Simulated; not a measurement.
# Cs4Pd2C4, PBE: a self-consistent calculation at fixed positions

Program: an electronic-structure code (development build), plane waves with its own PAW datasets. The cell is strained, with displaced atoms. It was generated, and needn't be a real material.

## Input

Lengths are in Å, energies in eV and positions fractional. Keys for the starting density, mixing and convergence are left out.

```yaml
crystal:
  lattice:
    - [2.745898, 4.756046, -1.1e-05]
    - [-2.745813, 4.755997, -2.7e-05]
    - [3.0e-05, -4.2e-05, 10.347002]
  atoms:
    - { symbol: Cs, position: [0.33634, 0.315831, 0.151695] }
    - { symbol: Cs, position: [0.337826, 0.312821, 0.631841] }
    - { symbol: Cs, position: [0.671041, 0.659665, 0.371831] }
    - { symbol: Cs, position: [0.684314, 0.644328, 0.860038] }
    - { symbol: Pd, position: [0.015516, 0.986425, 0.00026] }
    - { symbol: Pd, position: [0.011646, 0.959229, 0.502387] }
    - { symbol: C, position: [0.027532, 0.997156, 0.187018] }
    - { symbol: C, position: [0.016072, 0.966084, 0.689854] }
    - { symbol: C, position: [0.988284, 0.02599, 0.303078] }
    - { symbol: C, position: [0.007624, 0.992051, 0.806097] }
kpoints:
  mp_grid: { grid: [4, 4, 2], shift: [0.0, 0.0, 0.0] }
magnetization:
  spin_polarized: false
scf:
  occupations: { method: fermi_dirac }
  lower_state_search: "off"
hamiltonian:
  pseudopotentials: { kind: paw }
  xc: pbe
basis:
  ecutwfc: 420
```

## Result

- Free energy: -37631.4989 eV per cell, -3763.1499 eV per atom (its zero depends on the PAW datasets)
- Energy extrapolated to zero smearing: -37631.4988 eV per cell
- Valence electrons: 88
- k-points at the start of the run: 20
- Spin: not polarised

Electrons near each atom are the smooth valence density's integral over a sphere (radii in Å: Cs 1.40, Pd 1.40, C 1.06). The spheres may overlap, only waves up to 11 Å⁻¹ are summed, and the values aren't ionic charges.

| Atom | Electrons |
|---|---|
| Cs 1 | 6.71 |
| Cs 2 | 6.71 |
| Cs 3 | 6.71 |
| Cs 4 | 6.71 |
| Pd 5 | 17.64 |
| Pd 6 | 17.59 |
| C 7 | 4.46 |
| C 8 | 4.47 |
| C 9 | 4.37 |
| C 10 | 4.43 |

Long-wave Fourier components of the smooth valence density, as its integral over the cell times exp(-iG·r), in electrons:

| h k l | d, Å | Re | Im |
|---|---|---|---|
| 0 0 1 | 10.347 | -1.08 | 0.00 |
| 0 0 2 | 5.173 | 17.0 | -0.71 |
| 1 1 0 | 4.756 | 31.5 | 1.44 |
| 1 0 0 | 4.756 | 32.7 | -2.92 |
| 0 1 0 | 4.756 | 32.1 | 4.35 |
| 1 1 -1 | 4.321 | 1.33 | -3.55 |
| 1 0 1 | 4.321 | 0.15 | 0.28 |
| 1 0 -1 | 4.321 | 1.27 | -0.89 |
| 1 1 1 | 4.321 | 0.33 | -2.89 |
| 0 1 -1 | 4.321 | 2.20 | -2.34 |
| 0 1 1 | 4.321 | -1.03 | -2.44 |
| 1 1 -2 | 3.501 | 5.76 | 1.99 |
| 1 0 2 | 3.501 | 4.81 | -1.36 |
| 1 0 -2 | 3.501 | 33.2 | -0.97 |

This state isn't known to be the ground state.
